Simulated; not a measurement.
# Rb3Au3Sb2, a composed functional: a self-consistent calculation at fixed positions

Program: an electronic-structure code (development build), plane waves with its own PAW datasets. The cell is strained, with displaced atoms. It was generated, and needn't be a real material.

## Input

Lengths are in Å, energies in eV and positions fractional. Keys for the starting density, mixing and convergence are left out.

```yaml
crystal:
  lattice:
    - [3.099448, 5.580923, -0.100647]
    - [-3.243551, 5.664121, -0.057144]
    - [-3.244333, 1.813541, 7.464021]
  atoms:
    - { symbol: Rb, position: [0.487093, 0.038994, 0.490505] }
    - { symbol: Rb, position: [0.015017, 0.855046, 0.168907] }
    - { symbol: Rb, position: [0.889908, 0.203746, 0.72881] }
    - { symbol: Au, position: [0.541317, 0.448885, 0.02411] }
    - { symbol: Au, position: [0.103966, 0.444614, 0.009802] }
    - { symbol: Au, position: [0.559544, 0.996461, 0.994177] }
    - { symbol: Sb, position: [0.228599, 0.501962, 0.766446] }
    - { symbol: Sb, position: [0.795971, 0.429693, 0.302073] }
kpoints:
  mp_grid: { grid: [2, 2, 2], shift: [0, 0, 0] }
magnetization:
  spin_polarized: false
scf:
  occupations: { method: fermi_dirac }
hamiltonian:
  pseudopotentials: { kind: paw }
  xc:
    exchange: hjs_pbesol
    correlation: pbesol
    exx: { coeff: 0.349, omega: 0.183 }
basis:
  ecutwfc: 420
```

## Result

The hybrid ran on the mesh above. Its free energy and density were then corrected to a 4×4×3 mesh, by adding the change that a PBEsol run showed between the two meshes.

- Free energy: -61793.3622 eV per cell, -7724.1703 eV per atom (its zero depends on the PAW datasets)
- Valence electrons: 114
- k-points at the start of the run: 8
- Spin: not polarised

Electrons near each atom are the smooth valence density's integral over a sphere (radii in Å: Rb 1.40, Au 1.40, Sb 1.40). The spheres may overlap, only waves up to 11 Å⁻¹ are summed, and the values aren't ionic charges.

| Atom | Electrons |
|---|---|
| Rb 1 | 7.45 |
| Rb 2 | 7.54 |
| Rb 3 | 7.49 |
| Au 4 | 17.87 |
| Au 5 | 18.19 |
| Au 6 | 17.86 |
| Sb 7 | 13.66 |
| Sb 8 | 13.11 |

Long-wave Fourier components of the smooth valence density, as its integral over the cell times exp(-iG·r), in electrons:

| h k l | d, Å | Re | Im |
|---|---|---|---|
| 0 0 1 | 7.466 | 44.4 | -2.08 |
| 1 1 0 | 5.487 | -10.6 | 13.8 |
| 0 1 1 | 5.418 | -12.1 | -3.32 |
| 1 0 0 | 5.275 | -7.46 | 3.00 |
| 0 1 0 | 5.002 | -25.2 | -17.8 |
| 1 1 1 | 4.967 | -22.7 | 14.6 |
| 1 0 -1 | 4.959 | -27.6 | -4.06 |
| 1 1 -1 | 4.023 | 7.26 | 19.5 |
| 0 1 2 | 3.951 | 11.7 | -7.90 |
| 1 0 1 | 3.861 | 7.36 | -5.23 |
| 0 0 2 | 3.733 | 19.4 | -1.40 |
| 1 0 -2 | 3.508 | -25.0 | 1.13 |
| 0 1 -1 | 3.497 | -16.1 | -3.36 |
| 1 1 2 | 3.456 | -15.9 | 1.72 |

This state isn't known to be the ground state.
